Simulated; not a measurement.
# CH4, PBE: a self-consistent calculation at fixed positions

Program: an electronic-structure code (development build), plane waves with its own PAW datasets. The system is an isolated atom, molecule or cluster in a periodic box.

## Input

Lengths are in Å, energies in eV and positions fractional. Keys for the starting density, mixing and convergence are left out.

```yaml
crystal:
  lattice:
    - [8.581136, 0.0, 0.0]
    - [0.0, 8.573877, 0.0]
    - [0.0, 0.0, 8.572769]
  atoms:
    - { symbol: C, position: [0.499963717, 0.480852993, 0.49095132] }
    - { symbol: H, position: [0.553967877, 0.416720403, 0.583914724] }
    - { symbol: H, position: [0.437187028, 0.583968504, 0.539131324] }
    - { symbol: H, position: [0.415679558, 0.416031496, 0.426198249] }
    - { symbol: H, position: [0.584320442, 0.525647003, 0.416085276] }
kpoints:
  mp_grid: { grid: [1, 1, 1], shift: [0.0, 0.0, 0.0] }
magnetization:
  spin_polarized: false
scf:
  occupations: { method: fermi_dirac }
  lower_state_search: "off"
hamiltonian:
  pseudopotentials: { kind: paw }
  xc: pbe
basis:
  ecutwfc: 420
```

## Result

- Free energy: -315.6074 eV per cell, -63.1215 eV per atom (its zero depends on the PAW datasets)
- Energy extrapolated to zero smearing: -315.6074 eV per cell
- Valence electrons: 8
- k-points at the start of the run: 1
- Spin: not polarised

Electrons near each atom are the smooth valence density's integral over a sphere (radii in Å: C 1.06, H 0.66). The spheres may overlap, only waves up to 11 Å⁻¹ are summed, and the values aren't ionic charges.

| Atom | Electrons |
|---|---|
| C 1 | 4.67 |
| H 2 | 0.89 |
| H 3 | 0.84 |
| H 4 | 0.90 |
| H 5 | 0.94 |

Long-wave Fourier components of the smooth valence density, as its integral over the cell times exp(-iG·r), in electrons:

| h k l | d, Å | Re | Im |
|---|---|---|---|
| 1 0 0 | 8.581 | -7.17 | -0.05 |
| 0 1 0 | 8.574 | -7.13 | -0.77 |
| 0 0 1 | 8.573 | -7.16 | -0.40 |
| 1 1 0 | 6.065 | 6.42 | 0.69 |
| 1 -1 0 | 6.065 | 6.38 | -0.70 |
| 1 0 1 | 6.065 | 6.41 | 0.40 |
| 1 0 -1 | 6.065 | 6.47 | -0.23 |
| 0 1 1 | 6.062 | 6.35 | 1.06 |
| 0 1 -1 | 6.062 | 6.44 | 0.26 |
| 1 1 1 | 4.951 | -5.75 | -0.74 |
| 1 1 -1 | 4.951 | -5.81 | -0.52 |
| 1 -1 1 | 4.951 | -5.76 | 0.04 |
| 1 -1 -1 | 4.951 | -5.70 | 1.10 |
| 2 0 0 | 4.291 | 5.16 | 0.07 |

This state isn't known to be the ground state.
